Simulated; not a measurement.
# Au9IrK2, PBE: a self-consistent calculation at fixed positions

Program: an electronic-structure code (development build), plane waves with its own PAW datasets. The cell is a crystal's, with a point defect. It was generated, and needn't be a real material.

## Input

Lengths are in Å, energies in eV and positions fractional. Keys for the starting density, mixing and convergence are left out.

```yaml
crystal:
  lattice:
    - [2.846894, 4.833349, 0.100334]
    - [-2.741332, 4.864117, 4.733105]
    - [2.834006, -4.734193, 4.649504]
  atoms:
    - { symbol: Au, position: [0.493512, 0.489437, 0.980256] }
    - { symbol: Au, position: [0.511554, 0.988595, 0.516165] }
    - { symbol: Au, position: [0.432776, 0.29468, 0.243246] }
    - { symbol: Ir, position: [0.529568, 0.691725, 0.751667] }
    - { symbol: Au, position: [0.961293, 0.494514, 0.001198] }
    - { symbol: Au, position: [0.000853, 0.012837, 0.51708] }
    - { symbol: Au, position: [0.380064, 0.644082, 0.354419] }
    - { symbol: Au, position: [0.318312, 0.163727, 0.819018] }
    - { symbol: Au, position: [0.680297, 0.7607, 0.140956] }
    - { symbol: Au, position: [0.72128, 0.2958, 0.661544] }
    - { symbol: K, position: [0.03966, 0.992426, 0.978949] }
    - { symbol: K, position: [0.027623, 0.528728, 0.502789] }
kpoints:
  mp_grid: { grid: [4, 3, 3], shift: [0.0, 0.0, 0.0] }
magnetization:
  spin_polarized: false
scf:
  occupations: { method: fermi_dirac }
  lower_state_search: "off"
hamiltonian:
  pseudopotentials: { kind: paw }
  xc: pbe
basis:
  ecutwfc: 420
```

## Result

- Free energy: -133351.5932 eV per cell, -11112.6328 eV per atom (its zero depends on the PAW datasets)
- Energy extrapolated to zero smearing: -133351.5258 eV per cell
- Valence electrons: 206
- k-points at the start of the run: 19
- Spin: not polarised

Electrons near each atom are the smooth valence density's integral over a sphere (radii in Å: Au 1.40, Ir 1.40, K 1.40). The spheres may overlap, only waves up to 11 Å⁻¹ are summed, and the values aren't ionic charges.

| Atom | Electrons |
|---|---|
| Au 1 | 18.09 |
| Au 2 | 17.83 |
| Au 3 | 17.95 |
| Ir 4 | 16.00 |
| Au 5 | 18.28 |
| Au 6 | 17.96 |
| Au 7 | 17.93 |
| Au 8 | 17.85 |
| Au 9 | 18.11 |
| Au 10 | 18.04 |
| K 11 | 7.91 |
| K 12 | 7.94 |

Long-wave Fourier components of the smooth valence density, as its integral over the cell times exp(-iG·r), in electrons:

| h k l | d, Å | Re | Im |
|---|---|---|---|
| 0 0 1 | 6.744 | -0.62 | 8.11 |
| 0 1 0 | 6.724 | -15.6 | -2.89 |
| 1 0 0 | 4.888 | -42.0 | 2.01 |
| 1 1 0 | 4.887 | 1.87 | -12.4 |
| 0 1 -1 | 4.838 | -55.2 | -10.2 |
| 1 1 -1 | 4.815 | -45.4 | -12.2 |
| 1 0 -1 | 4.740 | 6.52 | -2.95 |
| 0 1 1 | 4.689 | -17.1 | 13.6 |
| 1 0 1 | 3.467 | -5.11 | 7.28 |
| 1 1 1 | 3.439 | 4.48 | -0.70 |
| 1 2 -1 | 3.410 | 13.4 | 16.2 |
| 1 -1 0 | 3.408 | 20.3 | 0.39 |
| 1 2 0 | 3.408 | 16.7 | -3.79 |
| 0 0 2 | 3.372 | 17.6 | -3.86 |

This state isn't known to be the ground state.
